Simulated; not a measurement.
# Ni2Cs2S4, r2SCAN with spin-orbit coupling: a self-consistent calculation at fixed positions

Program: an electronic-structure code (development build), plane waves with its own PAW datasets. The cell is a known structure type with other elements put in, at an estimated volume. It was generated, and needn't be a real material.

## Input

Lengths are in Å, energies in eV and positions fractional. Keys for the starting density, mixing and convergence are left out.

```yaml
crystal:
  lattice:
    - [3.649147, 6.001834, 0.0]
    - [3.649147, -6.001834, 0.0]
    - [2.266981, 0.0, -5.340665]
  atoms:
    - { symbol: Ni, position: [0.9967, 0.0033, 0.75], spin: 2, spin_axis: [0.39073, 0.0, -0.9205] }
    - { symbol: Ni, position: [0.0033, 0.9967, 0.25], spin: -2, spin_axis: [0.39073, 0.0, -0.9205] }
    - { symbol: Cs, position: [0.3547, 0.6453, 0.75] }
    - { symbol: Cs, position: [0.6453, 0.3547, 0.25] }
    - { symbol: S, position: [0.28, 0.08, 0.908] }
    - { symbol: S, position: [0.92, 0.72, 0.592] }
    - { symbol: S, position: [0.72, 0.92, 0.092] }
    - { symbol: S, position: [0.08, 0.28, 0.408] }
kpoints:
  mp_grid: { grid: [3, 3, 4], shift: [0.0, 0.0, 0.5] }
magnetization:
  noncollinear: true
  spin_orbit: true
scf:
  occupations: { method: gaussian, width: 0.0277 }
hamiltonian:
  pseudopotentials: { kind: paw_fr }
  xc: r2scan
basis:
  ecutwfc: 500
```

## Result

- Free energy: -26662.0545 eV per cell, -3332.7568 eV per atom (its zero depends on the PAW datasets)
- Energy extrapolated to zero smearing: -26662.0545 eV per cell
- Valence electrons: 78
- k-points at the start of the run: 24
- Spin: spinor wavefunctions
- Total spin moment of the cell: about (0.0, 0.0, 0.0) μB

Electrons near each atom are the smooth valence density's integral over a sphere (radii in Å: Ni 1.38, Cs 1.40, S 1.32). The spheres may overlap, only waves up to 11 Å⁻¹ are summed, and the values aren't ionic charges. The spin moments are the program's own, under a smooth weight round each atom that overlaps its neighbours', so an atom can show some of a neighbour's spin and they needn't add up to the total.

| Atom | Electrons | Spin moment (x, y, z), μB |
|---|---|---|
| Ni 1 | 17.75 | 0.47, 0.00, -1.12 |
| Ni 2 | 17.75 | -0.47, 0.00, 1.12 |
| Cs 3 | 6.67 | 0.00, 0.00, 0.00 |
| Cs 4 | 6.67 | 0.00, 0.00, 0.00 |
| S 5 | 5.32 | 0.00, 0.00, 0.00 |
| S 6 | 5.32 | 0.00, 0.00, 0.00 |
| S 7 | 5.32 | 0.00, 0.00, 0.00 |
| S 8 | 5.32 | 0.00, 0.00, 0.00 |

Long-wave Fourier components of the smooth valence density, as its integral over the cell times exp(-iG·r), in electrons:

| h k l | d, Å | Re | Im |
|---|---|---|---|
| 1 -1 0 | 6.002 | 35.9 | 0.00 |
| 0 1 0 | 5.862 | 31.7 | 0.00 |
| 1 0 0 | 5.862 | 31.7 | 0.00 |
| 0 1 1 | 4.858 | -2.70 | 0.00 |
| 1 0 1 | 4.858 | 2.70 | 0.00 |
| 1 -1 1 | 3.990 | -2.27 | 0.00 |
| 1 -1 -1 | 3.990 | 2.27 | 0.00 |
| 1 -2 0 | 3.438 | 33.6 | 0.00 |
| 2 -1 0 | 3.438 | 33.6 | 0.00 |
| 0 1 -1 | 3.411 | 12.9 | 0.00 |
| 1 0 -1 | 3.411 | -12.9 | 0.00 |
| 1 1 0 | 3.359 | 27.8 | 0.00 |
| 1 -2 -1 | 3.196 | 4.88 | 0.00 |
| 2 -1 1 | 3.196 | -4.88 | 0.00 |

This state isn't known to be the ground state.
